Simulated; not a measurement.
# DyAl, PBE: a self-consistent calculation at fixed positions

Program: an electronic-structure code (development build), plane waves with its own PAW datasets. The cell is a known structure type with other elements put in, at an estimated volume. It was generated, and needn't be a real material.

## Input

Lengths are in Å, energies in eV and positions fractional. Keys for the starting density, mixing and convergence are left out.

```yaml
crystal:
  lattice:
    - [0.0, 2.777616, 2.777616]
    - [2.777616, 0.0, 2.777616]
    - [2.777616, 2.777616, 0.0]
  atoms:
    - { symbol: Dy, position: [0.0, 0.0, 0.0] }
    - { symbol: Al, position: [0.5, 0.5, 0.5] }
kpoints:
  mp_grid: { grid: [6, 6, 6], shift: [0.0, 0.0, 0.0] }
magnetization:
  spin_polarized: false
scf:
  occupations: { method: fermi_dirac }
  lower_state_search: "off"
hamiltonian:
  pseudopotentials: { kind: paw }
  xc: pbe
basis:
  ecutwfc: 420
```

## Result

- Free energy: -11138.4516 eV per cell, -5569.2258 eV per atom (its zero depends on the PAW datasets)
- Energy extrapolated to zero smearing: -11138.0808 eV per cell
- Valence electrons: 23
- k-points at the start of the run: 16
- Spin: not polarised

Electrons near each atom are the smooth valence density's integral over a sphere (radii in Å: Dy 1.40, Al 1.40). The spheres may overlap, only waves up to 11 Å⁻¹ are summed, and the values aren't ionic charges.

| Atom | Electrons |
|---|---|
| Dy 1 | 18.08 |
| Al 2 | 2.23 |

Long-wave Fourier components of the smooth valence density, as its integral over the cell times exp(-iG·r), in electrons:

| h k l | d, Å | Re | Im |
|---|---|---|---|
| 0 0 1 | 3.207 | 12.6 | 0.00 |
| 0 1 0 | 3.207 | 12.6 | 0.00 |
| 1 0 0 | 3.207 | 12.6 | 0.00 |
| 1 1 1 | 3.207 | 12.6 | 0.00 |
| 0 1 1 | 2.778 | 12.2 | 0.00 |
| 1 0 1 | 2.778 | 12.2 | 0.00 |
| 1 1 0 | 2.778 | 12.2 | 0.00 |
| 0 1 -1 | 1.964 | 8.38 | 0.00 |
| 1 0 -1 | 1.964 | 8.38 | 0.00 |
| 1 1 2 | 1.964 | 8.38 | 0.00 |
| 1 2 1 | 1.964 | 8.38 | 0.00 |
| 1 -1 0 | 1.964 | 8.38 | 0.00 |
| 2 1 1 | 1.964 | 8.38 | 0.00 |
| 1 1 -1 | 1.675 | 6.86 | 0.00 |

This state isn't known to be the ground state.
